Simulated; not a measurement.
# Au4Sn4Na4Ag, r2SCAN: a self-consistent calculation at fixed positions

Program: an electronic-structure code (development build), plane waves with its own PAW datasets. The cell is a crystal's, with a point defect. It was generated, and needn't be a real material.

## Input

Lengths are in Å, energies in eV and positions fractional. Keys for the starting density, mixing and convergence are left out.

```yaml
crystal:
  lattice:
    - [7.918811, 0.027106, -0.024045]
    - [0.029325, 8.52985, 0.011318]
    - [-0.01457, 0.006339, 4.837482]
  atoms:
    - { symbol: Au, position: [0.226133, 0.382589, 0.264512] }
    - { symbol: Au, position: [0.798295, 0.636111, 0.717836] }
    - { symbol: Au, position: [0.673022, 0.123056, 0.292188] }
    - { symbol: Au, position: [0.326139, 0.897315, 0.746858] }
    - { symbol: Sn, position: [0.330971, 0.075516, 0.292762] }
    - { symbol: Sn, position: [0.63369, 0.94084, 0.767338] }
    - { symbol: Sn, position: [0.832478, 0.421688, 0.279208] }
    - { symbol: Sn, position: [0.153067, 0.533308, 0.748191] }
    - { symbol: Na, position: [0.492208, 0.675468, 0.248664] }
    - { symbol: Na, position: [0.514051, 0.352991, 0.790207] }
    - { symbol: Na, position: [0.011196, 0.829666, 0.262222] }
    - { symbol: Na, position: [0.021762, 0.150723, 0.735821] }
    - { symbol: Ag, position: [0.407213, 0.62896, 0.712041] }
kpoints:
  mp_grid: { grid: [3, 2, 4], shift: [0.5, 0.5, 0.0] }
magnetization:
  spin_polarized: false
scf:
  occupations: { method: fermi_dirac }
  lower_state_search: "off"
hamiltonian:
  pseudopotentials: { kind: paw }
  xc: r2scan
basis:
  ecutwfc: 500
```

## Result

- Free energy: -90366.6554 eV per cell, -6951.2812 eV per atom (its zero depends on the PAW datasets)
- Energy extrapolated to zero smearing: -90366.5821 eV per cell
- Valence electrons: 187
- k-points at the start of the run: 12
- Spin: not polarised

Electrons near each atom are the smooth valence density's integral over a sphere (radii in Å: Au 1.40, Sn 1.40, Na 1.40, Ag 1.40). The spheres may overlap, only waves up to 11 Å⁻¹ are summed, and the values aren't ionic charges.

| Atom | Electrons |
|---|---|
| Au 1 | 17.85 |
| Au 2 | 17.78 |
| Au 3 | 17.84 |
| Au 4 | 18.12 |
| Sn 5 | 12.24 |
| Sn 6 | 12.28 |
| Sn 7 | 12.09 |
| Sn 8 | 12.53 |
| Na 9 | 8.44 |
| Na 10 | 8.32 |
| Na 11 | 8.17 |
| Na 12 | 8.18 |
| Ag 13 | 18.65 |

Long-wave Fourier components of the smooth valence density, as its integral over the cell times exp(-iG·r), in electrons:

| h k l | d, Å | Re | Im |
|---|---|---|---|
| 0 1 0 | 8.530 | -10.7 | 9.45 |
| 1 0 0 | 7.919 | -24.5 | -12.9 |
| 1 1 0 | 5.823 | -12.0 | -3.89 |
| 1 -1 0 | 5.784 | -16.6 | 14.3 |
| 0 0 1 | 4.837 | -15.9 | 16.1 |
| 0 2 0 | 4.265 | 19.0 | -12.5 |
| 0 1 1 | 4.213 | -39.6 | -8.24 |
| 0 1 -1 | 4.203 | 41.5 | 7.63 |
| 1 0 -1 | 4.139 | -5.63 | 10.5 |
| 1 0 1 | 4.117 | 6.16 | -11.9 |
| 2 0 0 | 3.959 | -22.2 | 11.7 |
| 1 2 0 | 3.766 | 18.2 | 2.22 |
| 1 -2 0 | 3.744 | -21.1 | -17.1 |
| 1 1 -1 | 3.726 | -15.8 | -3.94 |

This state isn't known to be the ground state.
